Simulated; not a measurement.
# Cu3SbSe4, PBE: a self-consistent calculation at fixed positions

Program: an electronic-structure code (development build), plane waves with its own PAW datasets. The cell matches entry 8104120 of the Crystallography Open Database, at 0.976 times its volume per atom.

## Input

Lengths are in Å, energies in eV and positions fractional. Keys for the starting density, mixing and convergence are left out.

```yaml
crystal:
  lattice:
    - [0.0, 5.615939, 0.0]
    - [5.615939, 0.0, 0.0]
    - [2.807969, 2.807969, -5.595205]
  atoms:
    - { symbol: Cu, position: [0.5, 0.5, 0.0] }
    - { symbol: Sb, position: [0.0, 0.0, 0.0] }
    - { symbol: Se, position: [0.61081, 0.61081, 0.26258] }
    - { symbol: Se, position: [0.38919, 0.87339, 0.73742] }
    - { symbol: Se, position: [0.12661, 0.12661, 0.26258] }
    - { symbol: Se, position: [0.87339, 0.38919, 0.73742] }
    - { symbol: Cu, position: [0.75, 0.25, 0.5] }
    - { symbol: Cu, position: [0.25, 0.75, 0.5] }
kpoints:
  mp_grid: { grid: [4, 4, 3], shift: [0.5, 0.5, 0.5] }
magnetization:
  spin_polarized: false
scf:
  occupations: { method: fermi_dirac }
  lower_state_search: "off"
hamiltonian:
  pseudopotentials: { kind: paw }
  xc: pbe
basis:
  ecutwfc: 420
```

## Result

- Free energy: -48237.5308 eV per cell, -6029.6913 eV per atom (its zero depends on the PAW datasets)
- Energy extrapolated to zero smearing: -48237.5021 eV per cell
- Valence electrons: 136
- k-points at the start of the run: 16
- Spin: not polarised

Electrons near each atom are the smooth valence density's integral over a sphere (radii in Å: Cu 1.40, Sb 1.40, Se 1.40). The spheres may overlap, only waves up to 11 Å⁻¹ are summed, and the values aren't ionic charges.

| Atom | Electrons |
|---|---|
| Cu 1 | 18.59 |
| Sb 2 | 13.18 |
| Se 3 | 15.15 |
| Se 4 | 15.15 |
| Se 5 | 15.15 |
| Se 6 | 15.15 |
| Cu 7 | 18.65 |
| Cu 8 | 18.65 |

Long-wave Fourier components of the smooth valence density, as its integral over the cell times exp(-iG·r), in electrons:

| h k l | d, Å | Re | Im |
|---|---|---|---|
| 0 0 1 | 5.595 | -9.46 | 0.00 |
| 0 1 0 | 5.019 | -7.04 | 0.00 |
| 0 1 1 | 5.019 | -7.04 | 0.00 |
| 1 0 0 | 5.019 | -7.04 | 0.00 |
| 1 0 1 | 5.019 | -7.04 | 0.00 |
| 1 -1 0 | 3.971 | -5.49 | 0.00 |
| 1 1 1 | 3.971 | -5.49 | 0.00 |
| 1 1 0 | 3.238 | 54.5 | -45.3 |
| 1 -1 1 | 3.238 | 54.5 | -45.3 |
| 1 -1 -1 | 3.238 | 54.5 | 45.3 |
| 1 1 2 | 3.238 | 54.5 | 45.3 |
| 0 1 -1 | 3.107 | -4.12 | 0.00 |
| 1 0 -1 | 3.107 | -4.12 | 0.00 |
| 0 1 2 | 3.107 | -4.12 | 0.00 |

This state isn't known to be the ground state.
